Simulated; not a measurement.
# HfPd, r2SCAN: a self-consistent calculation at fixed positions

Program: an electronic-structure code (development build), plane waves with its own PAW datasets. The cell is a known structure type with other elements put in, then strained and with its atoms displaced. It was generated, and needn't be a real material.

## Input

Lengths are in Å, energies in eV and positions fractional. Keys for the starting density, mixing and convergence are left out.

```yaml
crystal:
  lattice:
    - [2.973729, -0.015436, 0.034486]
    - [-0.015436, 2.995242, 0.027081]
    - [0.034486, 0.027081, 2.966725]
  atoms:
    - { symbol: Hf, position: [0.008599, 0.98893, 0.991773] }
    - { symbol: Pd, position: [0.498278, 0.515903, 0.481924] }
kpoints:
  mp_grid: { grid: [6, 6, 6], shift: [0.0, 0.0, 0.0] }
magnetization:
  spin_polarized: false
scf:
  occupations: { method: cold, width: 0.1043 }
  lower_state_search: "off"
hamiltonian:
  pseudopotentials: { kind: paw }
  xc: r2scan
basis:
  ecutwfc: 500
```

## Result

- Free energy: -22717.5979 eV per cell, -11358.7989 eV per atom (its zero depends on the PAW datasets)
- Energy extrapolated to zero smearing: -22717.5963 eV per cell
- Valence electrons: 44
- k-points at the start of the run: 112
- Spin: not polarised

Electrons near each atom are the smooth valence density's integral over a sphere (radii in Å: Hf 1.40, Pd 1.40). The spheres may overlap, only waves up to 11 Å⁻¹ are summed, and the values aren't ionic charges.

| Atom | Electrons |
|---|---|
| Hf 1 | 24.82 |
| Pd 2 | 18.23 |

Long-wave Fourier components of the smooth valence density, as the integral over the cell of the density times exp(-iG·r), in electrons:

| h k l | d, Å | Re | Im |
|---|---|---|---|
| 0 1 0 | 2.995 | 5.83 | 2.39 |
| 1 0 0 | 2.973 | 5.77 | -1.07 |
| 0 0 1 | 2.966 | 5.84 | -0.42 |
| 0 1 1 | 2.127 | 21.0 | 1.68 |
| 1 0 1 | 2.125 | 21.0 | 0.97 |
| 1 -1 0 | 2.121 | 20.9 | -0.71 |
| 1 1 0 | 2.099 | 20.7 | -0.51 |
| 0 1 -1 | 2.088 | 20.4 | -1.44 |
| 1 0 -1 | 2.076 | 20.3 | -2.13 |
| 1 1 1 | 1.737 | 4.33 | 0.54 |
| 1 -1 1 | 1.728 | 4.45 | -1.98 |
| 1 -1 -1 | 1.722 | 4.17 | -1.72 |
| 1 1 -1 | 1.690 | 4.36 | 0.74 |
| 0 2 0 | 1.497 | 11.8 | 0.24 |

This state isn't known to be the ground state.
